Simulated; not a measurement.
# Os4Tm2, HSE06: a self-consistent calculation at fixed positions

Program: an electronic-structure code (development build), plane waves with its own PAW datasets. The cell is a known structure type with other elements put in, at an estimated volume. It was generated, and needn't be a real material.

## Input

Lengths are in Å, energies in eV and positions fractional. Keys for the starting density, mixing and convergence are left out.

```yaml
crystal:
  lattice:
    - [0.0, 3.746664, 3.746664]
    - [3.746664, 0.0, 3.746664]
    - [3.746664, 3.746664, 0.0]
  atoms:
    - { symbol: Os, position: [0.625, 0.625, 0.625] }
    - { symbol: Os, position: [0.125, 0.625, 0.625] }
    - { symbol: Os, position: [0.625, 0.625, 0.125] }
    - { symbol: Os, position: [0.625, 0.125, 0.625] }
    - { symbol: Tm, position: [0.0, 0.0, 0.0] }
    - { symbol: Tm, position: [0.25, 0.25, 0.25] }
kpoints:
  mp_grid: { grid: [3, 3, 3], shift: [0, 0, 0] }
magnetization:
  spin_polarized: false
scf:
  occupations: { method: fermi_dirac }
hamiltonian:
  pseudopotentials: { kind: paw }
  xc: hse06
basis:
  ecutwfc: 420
```

## Result

The hybrid ran on the mesh above. Its free energy and density were then corrected to a 4×4×4 mesh, by adding the change that a PBE run showed between the two meshes.

- Free energy: -71361.8353 eV per cell, -11893.6392 eV per atom (its zero depends on the PAW datasets)
- Valence electrons: 110
- Spin: not polarised

Electrons near each atom are the smooth valence density's integral over a sphere (radii in Å: Os 1.40, Tm 1.40). The spheres may overlap, only waves up to 11 Å⁻¹ are summed, and the values aren't ionic charges.

| Atom | Electrons |
|---|---|
| Os 1 | 15.13 |
| Os 2 | 15.13 |
| Os 3 | 15.13 |
| Os 4 | 15.13 |
| Tm 5 | 20.91 |
| Tm 6 | 20.91 |

Long-wave Fourier components of the smooth valence density, as the integral over the cell of the density times exp(-iG·r), in electrons:

| h k l | d, Å | Re | Im |
|---|---|---|---|
| 0 0 1 | 4.326 | 1.61 | -1.61 |
| 0 1 0 | 4.326 | 1.61 | -1.61 |
| 1 0 0 | 4.326 | 1.61 | -1.61 |
| 1 1 1 | 4.326 | 1.61 | 1.61 |
| 0 1 -1 | 2.649 | 28.7 | 0.00 |
| 1 0 -1 | 2.649 | 28.7 | 0.00 |
| 1 1 2 | 2.649 | 28.7 | 0.00 |
| 1 -1 0 | 2.649 | 28.7 | 0.00 |
| 1 2 1 | 2.649 | 28.7 | 0.00 |
| 2 1 1 | 2.649 | 28.7 | 0.00 |
| 0 1 2 | 2.259 | 21.7 | 21.7 |
| 0 2 1 | 2.259 | 21.7 | 21.7 |
| 1 0 2 | 2.259 | 21.7 | 21.7 |
| 1 1 -1 | 2.259 | 21.7 | -21.7 |

This state isn't known to be the ground state. Spin polarisation was switched off, and a magnetic state may lie much lower.
